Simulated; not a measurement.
# FeC2N2S2, r2SCAN +U: a self-consistent calculation at fixed positions

Program: an electronic-structure code (development build), plane waves with its own PAW datasets. The cell is a known structure type with other elements put in, at an estimated volume. It was generated, and needn't be a real material.

## Input

Lengths are in Å, energies in eV and positions fractional. Keys for the starting density, mixing and convergence are left out.

```yaml
crystal:
  lattice:
    - [0.0, 3.75096122, 0.0]
    - [5.33481644, -1.87548061, 0.0]
    - [1.6970173, 0.0, -5.97246381]
  atoms:
    - { symbol: Fe, position: [0.0, 0.0, 0.0] }
    - { symbol: C, position: [0.76443, 0.52886, 0.78138] }
    - { symbol: C, position: [0.23557, 0.47114, 0.21862] }
    - { symbol: "N", position: [0.86195, 0.7239, 0.82706] }
    - { symbol: "N", position: [0.13805, 0.2761, 0.17294] }
    - { symbol: S, position: [0.61852, 0.23704, 0.73194] }
    - { symbol: S, position: [0.38148, 0.76296, 0.26806] }
kpoints:
  mp_grid: { grid: [5, 4, 3], shift: [0.0, 0.5, 0.0] }
magnetization:
  spin_polarized: true
scf:
  occupations: { method: gaussian, width: 0.2505 }
hamiltonian:
  pseudopotentials: { kind: paw }
  xc: r2scan
  hubbard:
    projectors: all-electron-ortho-atomic
    sites: [{ species: Fe, l: d, u_eff: 4.53 }]
basis:
  ecutwfc: 500
```

## Result

- Free energy: -7568.7551 eV per cell, -1081.2507 eV per atom (its zero depends on the PAW datasets)
- Energy extrapolated to zero smearing: -7568.7551 eV per cell
- Valence electrons: 46
- k-points at the start of the run: 30
- Spin: collinear
- Total spin moment of the cell: about 4.0 μB

Electrons near each atom are the smooth valence density's integral over a sphere (radii in Å: Fe 1.40, C 1.06, N 1.02, S 1.32). The spheres may overlap, only waves up to 11 Å⁻¹ are summed, and the values aren't ionic charges. The spin moments are the program's own, from other spheres that don't overlap.

| Atom | Electrons | Spin moment, μB |
|---|---|---|
| Fe 1 | 15.23 | 3.40 |
| C 2 | 4.86 | 0.01 |
| C 3 | 4.86 | 0.01 |
| N 4 | 5.43 | 0.01 |
| N 5 | 5.43 | 0.01 |
| S 6 | 5.67 | 0.02 |
| S 7 | 5.67 | 0.02 |

Eigenvalues of the Hubbard occupation matrices (spin up; spin down):

- Fe 1 3d: 0.98 0.99 0.99 0.99 1.00; 0.02 0.02 0.08 0.14 0.99

Long-wave Fourier components of the smooth valence density, as its integral over the cell times exp(-iG·r), in electrons:

| h k l | d, Å | Re | Im |
|---|---|---|---|
| 0 0 1 | 5.973 | 18.8 | 0.00 |
| 0 1 0 | 5.132 | 6.86 | 0.00 |
| 0 1 1 | 4.556 | 11.4 | 0.00 |
| 1 0 0 | 3.523 | 12.8 | 0.00 |
| 1 -1 0 | 3.523 | 12.8 | 0.00 |
| 0 1 -1 | 3.454 | 11.5 | 0.00 |
| 1 0 1 | 3.167 | 1.16 | 0.00 |
| 1 -1 -1 | 3.167 | 1.18 | 0.00 |
| 0 0 2 | 2.986 | -1.44 | 0.00 |
| 0 1 2 | 2.956 | 8.59 | 0.00 |
| 1 0 -1 | 2.917 | 25.4 | 0.00 |
| 1 -1 1 | 2.917 | 25.4 | 0.00 |
| 0 2 1 | 2.633 | 12.8 | 0.00 |
| 0 2 0 | 2.566 | 4.01 | 0.00 |

This state isn't known to be the ground state.
